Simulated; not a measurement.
# PbTiO3, r2SCAN0: a self-consistent calculation at fixed positions

Program: an electronic-structure code (development build), plane waves with its own PAW datasets. The cell matches entry 2107532 of the Crystallography Open Database, at 1.036 times its volume per atom.

## Input

Lengths are in Å, energies in eV and positions fractional. Keys for the starting density, mixing and convergence are left out.

```yaml
crystal:
  lattice:
    - [4.014868, 0.0, 0.0]
    - [0.0, 4.014868, 0.0]
    - [0.0, 0.0, 4.014868]
  atoms:
    - { symbol: Pb, position: [0.0, 0.0, 0.0] }
    - { symbol: Ti, position: [0.5, 0.5, 0.5], spin: 1.0 }
    - { symbol: O, position: [0.0, 0.5, 0.5] }
    - { symbol: O, position: [0.5, 0.0, 0.5] }
    - { symbol: O, position: [0.5, 0.5, 0.0] }
kpoints:
  mp_grid: { grid: [3, 3, 3], shift: [0, 0, 0] }
magnetization:
  spin_polarized: true
scf:
  occupations: { method: fermi_dirac }
hamiltonian:
  pseudopotentials: { kind: paw }
  xc: r2scan0
basis:
  ecutwfc: 500
```

## Result

The hybrid ran on the mesh above. Its free energy and density were then corrected to a 5×5×5 mesh, by adding the change that an r2SCAN run showed between the two meshes.

- Free energy: -16130.2093 eV per cell, -3226.0419 eV per atom (its zero depends on the PAW datasets)
- Valence electrons: 44
- k-points at the start of the run: 4
- Spin: collinear, with every site's spin moment under 0.01 μB

Electrons near each atom are the smooth valence density's integral over a sphere (radii in Å: Pb 1.40, Ti 1.40, O 0.95). The spheres may overlap, only waves up to 11 Å⁻¹ are summed, and the values aren't ionic charges.

| Atom | Electrons |
|---|---|
| Pb 1 | 11.71 |
| Ti 2 | 11.45 |
| O 3 | 5.72 |
| O 4 | 5.72 |
| O 5 | 5.72 |

Long-wave Fourier components of the smooth valence density, as its integral over the cell times exp(-iG·r), in electrons:

| h k l | d, Å | Re | Im |
|---|---|---|---|
| 0 0 1 | 4.015 | -4.31 | 0.00 |
| 0 1 0 | 4.015 | -4.31 | 0.00 |
| 1 0 0 | 4.015 | -4.31 | 0.00 |
| 0 1 1 | 2.839 | 9.36 | 0.00 |
| 0 1 -1 | 2.839 | 9.36 | 0.00 |
| 1 0 1 | 2.839 | 9.36 | 0.00 |
| 1 0 -1 | 2.839 | 9.36 | 0.00 |
| 1 1 0 | 2.839 | 9.36 | 0.00 |
| 1 -1 0 | 2.839 | 9.36 | 0.00 |
| 1 1 1 | 2.318 | 10.9 | 0.00 |
| 1 1 -1 | 2.318 | 10.9 | 0.00 |
| 1 -1 1 | 2.318 | 10.9 | 0.00 |
| 1 -1 -1 | 2.318 | 10.9 | 0.00 |
| 0 0 2 | 2.007 | 18.3 | 0.00 |

This state isn't known to be the ground state. A hybrid can settle in a wrong state on a partly filled d or f shell, so these values are doubtful.
